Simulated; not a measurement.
# C4B4Nd2Na2Be2H6, PBE: a self-consistent calculation at fixed positions

Program: an electronic-structure code (development build), plane waves with its own PAW datasets. The cell is a stack of two films. It was generated, and needn't be a real material.

## Input

Lengths are in Å, energies in eV and positions fractional. Keys for the starting density, mixing and convergence are left out.

```yaml
crystal:
  lattice:
    - [3.515476, -0.022914, 0.026465]
    - [0.032587, -5.108632, -0.086026]
    - [0.079134, 0.180874, 10.24643]
  atoms:
    - { symbol: C, position: [0.798389, 0.474603, 0.533973] }
    - { symbol: C, position: [0.770448, 0.968074, 0.061265] }
    - { symbol: C, position: [0.795785, 0.150141, 0.351607] }
    - { symbol: C, position: [0.77542, 0.674705, 0.227604] }
    - { symbol: B, position: [0.74932, 0.663204, 0.080376] }
    - { symbol: B, position: [0.781217, 0.167833, 0.533731] }
    - { symbol: B, position: [0.775557, 0.938224, 0.249086] }
    - { symbol: B, position: [0.766077, 0.443886, 0.369859] }
    - { symbol: Nd, position: [0.259949, 0.794973, 0.440206] }
    - { symbol: Nd, position: [0.308909, 0.320554, 0.148246] }
    - { symbol: Na, position: [0.466151, 0.700093, 0.650236] }
    - { symbol: Na, position: [0.470344, 0.18174, 0.841712] }
    - { symbol: Be, position: [0.962309, 0.218809, 0.656284] }
    - { symbol: Be, position: [0.946226, 0.708111, 0.833084] }
    - { symbol: H, position: [0.941724, 0.439867, 0.756976] }
    - { symbol: H, position: [0.955743, 0.963067, 0.936565] }
    - { symbol: H, position: [0.492965, 0.219938, 0.641467] }
    - { symbol: H, position: [0.453784, 0.696326, 0.834239] }
    - { symbol: H, position: [0.95177, 0.952063, 0.751248] }
    - { symbol: H, position: [0.961455, 0.461105, 0.944474] }
kpoints:
  mp_grid: { grid: [5, 4, 2], shift: [0.0, 0.0, 0.5] }
magnetization:
  spin_polarized: false
scf:
  occupations: { method: fermi_dirac }
  lower_state_search: "off"
hamiltonian:
  pseudopotentials: { kind: paw }
  xc: pbe
basis:
  ecutwfc: 420
```

## Result

- Free energy: -19529.6457 eV per cell, -976.4823 eV per atom (its zero depends on the PAW datasets)
- Energy extrapolated to zero smearing: -19529.1619 eV per cell
- Valence electrons: 84
- k-points at the start of the run: 20
- Spin: not polarised

Electrons near each atom are the smooth valence density's integral over a sphere (radii in Å: C 1.06, B 1.15, Nd 1.40, Na 1.40, Be 1.31, H 0.66). The spheres may overlap, only waves up to 11 Å⁻¹ are summed, and the values aren't ionic charges.

| Atom | Electrons |
|---|---|
| C 1 | 4.07 |
| C 2 | 3.82 |
| C 3 | 4.22 |
| C 4 | 4.39 |
| B 5 | 3.42 |
| B 6 | 3.50 |
| B 7 | 4.01 |
| B 8 | 3.44 |
| Nd 9 | 11.78 |
| Nd 10 | 11.68 |
| Na 11 | 9.05 |
| Na 12 | 8.45 |
| Be 13 | 3.04 |
| Be 14 | 2.12 |
| H 15 | 0.73 |
| H 16 | 0.67 |
| H 17 | 0.69 |
| H 18 | 0.68 |
| H 19 | 0.71 |
| H 20 | 0.62 |

Long-wave Fourier components of the smooth valence density, as its integral over the cell times exp(-iG·r), in electrons:

| h k l | d, Å | Re | Im |
|---|---|---|---|
| 0 0 1 | 10.241 | -7.22 | -6.71 |
| 0 0 2 | 5.120 | -1.03 | -4.19 |
| 0 1 0 | 5.106 | -0.64 | 1.33 |
| 0 1 -1 | 4.634 | 2.73 | -14.3 |
| 0 1 1 | 4.508 | 0.60 | -11.5 |
| 0 1 -2 | 3.680 | -0.20 | -3.78 |
| 0 1 2 | 3.555 | 2.78 | 13.7 |
| 1 0 0 | 3.515 | -11.0 | 0.71 |
| 0 0 3 | 3.414 | -9.89 | -5.16 |
| 1 0 1 | 3.341 | 0.24 | -7.41 |
| 1 0 -1 | 3.309 | -2.46 | 8.85 |
| 1 0 2 | 2.919 | 4.90 | 2.05 |
| 1 1 0 | 2.913 | 1.12 | 1.77 |
| 0 1 -3 | 2.884 | -1.24 | 13.3 |

This state isn't known to be the ground state.
